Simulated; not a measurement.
# Si2O4, r2SCAN: a self-consistent calculation at fixed positions

Program: an electronic-structure code (development build), plane waves with its own PAW datasets. The cell matches entry 9001682 of the Crystallography Open Database, at 0.993 times its volume per atom.

## Input

Lengths are in Å, energies in eV and positions fractional. Keys for the starting density, mixing and convergence are left out.

```yaml
crystal:
  lattice:
    - [4.17412874, 0.0, 0.0]
    - [0.0, 4.17412874, 0.0]
    - [0.0, 0.0, 2.6621681]
  atoms:
    - { symbol: Si, position: [0.0, 0.0, 0.0] }
    - { symbol: Si, position: [0.5, 0.5, 0.5] }
    - { symbol: O, position: [0.3052, 0.3052, 0.0] }
    - { symbol: O, position: [0.1948, 0.8052, 0.5] }
    - { symbol: O, position: [0.6948, 0.6948, 0.0] }
    - { symbol: O, position: [0.8052, 0.1948, 0.5] }
kpoints:
  mp_grid: { grid: [4, 4, 7], shift: [0.5, 0.5, 0.5] }
magnetization:
  spin_polarized: false
scf:
  occupations: { method: gaussian, width: 0.031 }
  lower_state_search: "off"
hamiltonian:
  pseudopotentials: { kind: paw }
  xc: r2scan
basis:
  ecutwfc: 500
```

## Result

- Free energy: -3559.3335 eV per cell, -593.2222 eV per atom (its zero depends on the PAW datasets)
- Energy extrapolated to zero smearing: -3559.3335 eV per cell
- Valence electrons: 32
- k-points at the start of the run: 12
- Spin: not polarised

Electrons near each atom are the smooth valence density's integral over a sphere (radii in Å: Si 1.40, O 0.95). The spheres may overlap, only waves up to 11 Å⁻¹ are summed, and the values aren't ionic charges.

| Atom | Electrons |
|---|---|
| Si 1 | 6.54 |
| Si 2 | 6.54 |
| O 3 | 6.04 |
| O 4 | 6.04 |
| O 5 | 6.04 |
| O 6 | 6.04 |

Long-wave Fourier components of the smooth valence density, as its integral over the cell times exp(-iG·r), in electrons:

| h k l | d, Å | Re | Im |
|---|---|---|---|
| 1 1 0 | 2.952 | 3.69 | 0.00 |
| 1 -1 0 | 2.952 | 3.69 | 0.00 |
| 0 1 1 | 2.244 | -4.41 | 0.00 |
| 0 1 -1 | 2.244 | -4.41 | 0.00 |
| 1 0 1 | 2.244 | -4.41 | 0.00 |
| 1 0 -1 | 2.244 | -4.41 | 0.00 |
| 0 2 0 | 2.087 | -9.73 | 0.00 |
| 2 0 0 | 2.087 | -9.73 | 0.00 |
| 1 1 1 | 1.977 | -10.9 | 0.00 |
| 1 1 -1 | 1.977 | -10.9 | 0.00 |
| 1 -1 1 | 1.977 | 10.9 | 0.00 |
| 1 -1 -1 | 1.977 | 10.9 | 0.00 |
| 1 2 0 | 1.867 | 6.84 | 0.00 |
| 1 -2 0 | 1.867 | -6.84 | 0.00 |

This state isn't known to be the ground state.
